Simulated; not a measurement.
# Ta2I4O2Nb, PBE: a self-consistent calculation at fixed positions

Program: an electronic-structure code (development build), plane waves with its own PAW datasets. The cell is a crystal's, with a point defect. It was generated, and needn't be a real material.

## Input

Lengths are in Å, energies in eV and positions fractional. Keys for the starting density, mixing and convergence are left out.

```yaml
crystal:
  lattice:
    - [0.027794, 3.938226, 0.01406]
    - [7.775958, -1.91405, -0.011404]
    - [2.014942, -0.011996, -7.3713]
  atoms:
    - { symbol: Ta, position: [0.991975, 0.993699, 0.709916] }
    - { symbol: Ta, position: [0.010842, 0.013188, 0.316949] }
    - { symbol: I, position: [0.118785, 0.265522, 0.927448] }
    - { symbol: I, position: [0.86229, 0.739245, 0.060865] }
    - { symbol: I, position: [0.147146, 0.295188, 0.42033] }
    - { symbol: I, position: [0.842143, 0.706014, 0.598536] }
    - { symbol: O, position: [0.519714, 0.017245, 0.693653] }
    - { symbol: O, position: [0.519591, 8.1e-05, 0.276897] }
    - { symbol: Nb, position: [0.290128, 0.632026, 0.904839] }
kpoints:
  mp_grid: { grid: [5, 3, 3], shift: [0.0, 0.0, 0.0] }
magnetization:
  spin_polarized: false
scf:
  occupations: { method: fermi_dirac }
  lower_state_search: "off"
hamiltonian:
  pseudopotentials: { kind: paw }
  xc: pbe
total_charge: -2
basis:
  ecutwfc: 420
```

## Result

- Free energy: -55580.6707 eV per cell, -6175.6301 eV per atom (its zero depends on the PAW datasets)
- Energy extrapolated to zero smearing: -55580.5374 eV per cell
- Valence electrons: 121
- k-points at the start of the run: 23
- Spin: not polarised

Electrons near each atom are the smooth valence density's integral over a sphere (radii in Å: Ta 1.40, I 1.40, O 0.95, Nb 1.40). The spheres may overlap, only waves up to 11 Å⁻¹ are summed, and the values aren't ionic charges.

| Atom | Electrons |
|---|---|
| Ta 1 | 11.72 |
| Ta 2 | 11.62 |
| I 3 | 15.24 |
| I 4 | 15.43 |
| I 5 | 15.36 |
| I 6 | 15.36 |
| O 7 | 5.76 |
| O 8 | 5.73 |
| Nb 9 | 11.69 |

Long-wave Fourier components of the smooth valence density, as its integral over the cell times exp(-iG·r), in electrons:

| h k l | d, Å | Re | Im |
|---|---|---|---|
| 0 1 0 | 7.512 | 15.5 | 7.45 |
| 0 0 1 | 7.370 | 1.20 | 9.46 |
| 0 1 1 | 6.133 | -19.8 | 4.09 |
| 0 1 -1 | 4.679 | -2.96 | 11.5 |
| 1 0 0 | 3.824 | 34.9 | -5.85 |
| 1 -1 0 | 3.795 | 32.6 | 9.89 |
| 0 2 1 | 3.774 | -3.99 | -8.29 |
| 0 2 0 | 3.756 | -18.3 | -9.34 |
| 0 1 2 | 3.720 | 5.37 | -3.12 |
| 0 0 2 | 3.685 | 8.29 | 8.23 |
| 1 0 1 | 3.481 | -0.83 | -4.48 |
| 1 -1 -1 | 3.480 | -3.88 | 5.84 |
| 1 0 -1 | 3.313 | -1.11 | -5.84 |
| 1 -1 1 | 3.277 | -4.94 | 4.08 |

This state isn't known to be the ground state.
